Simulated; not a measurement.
# Os2O4, LDA: a self-consistent calculation at fixed positions

Program: an electronic-structure code (development build), plane waves with its own PAW datasets. The cell is a known structure type with other elements put in, at an estimated volume. It was generated, and needn't be a real material.

## Input

Lengths are in Å, energies in eV and positions fractional. Keys for the starting density, mixing and convergence are left out.

```yaml
crystal:
  lattice:
    - [4.2122572, 0.0, 0.0]
    - [0.0, 4.2122572, 0.0]
    - [0.0, 0.0, 2.84670852]
  atoms:
    - { symbol: Os, position: [0.0, 0.0, 0.0] }
    - { symbol: Os, position: [0.5, 0.5, 0.5] }
    - { symbol: O, position: [0.307, 0.307, 0.0] }
    - { symbol: O, position: [0.193, 0.807, 0.5] }
    - { symbol: O, position: [0.693, 0.693, 0.0] }
    - { symbol: O, position: [0.807, 0.193, 0.5] }
kpoints:
  mp_grid: { grid: [4, 4, 6], shift: [0.0, 0.0, 0.5] }
magnetization:
  spin_polarized: false
scf:
  occupations: { method: fermi_dirac }
  lower_state_search: "off"
hamiltonian:
  pseudopotentials: { kind: paw }
  xc: lda
basis:
  ecutwfc: 420
```

## Result

- Free energy: -24450.3160 eV per cell, -4075.0527 eV per atom (its zero depends on the PAW datasets)
- Energy extrapolated to zero smearing: -24450.2661 eV per cell
- Valence electrons: 56
- k-points at the start of the run: 18
- Spin: not polarised

Electrons near each atom are the smooth valence density's integral over a sphere (radii in Å: Os 1.40, O 0.95). The spheres may overlap, only waves up to 11 Å⁻¹ are summed, and the values aren't ionic charges.

| Atom | Electrons |
|---|---|
| Os 1 | 17.28 |
| Os 2 | 17.28 |
| O 3 | 6.13 |
| O 4 | 6.13 |
| O 5 | 6.13 |
| O 6 | 6.13 |

Long-wave Fourier components of the smooth valence density, as its integral over the cell times exp(-iG·r), in electrons:

| h k l | d, Å | Re | Im |
|---|---|---|---|
| 1 1 0 | 2.978 | 20.1 | 0.00 |
| 1 -1 0 | 2.978 | 20.1 | 0.00 |
| 0 1 1 | 2.359 | 8.47 | 0.00 |
| 0 1 -1 | 2.359 | 8.47 | 0.00 |
| 1 0 1 | 2.359 | 8.47 | 0.00 |
| 1 0 -1 | 2.359 | 8.47 | 0.00 |
| 0 2 0 | 2.106 | 1.64 | 0.00 |
| 2 0 0 | 2.106 | 1.64 | 0.00 |
| 1 1 1 | 2.058 | -11.0 | 0.00 |
| 1 1 -1 | 2.058 | -11.0 | 0.00 |
| 1 -1 1 | 2.058 | 11.0 | 0.00 |
| 1 -1 -1 | 2.058 | 11.0 | 0.00 |
| 1 2 0 | 1.884 | 6.98 | 0.00 |
| 1 -2 0 | 1.884 | -6.98 | 0.00 |

This state isn't known to be the ground state.
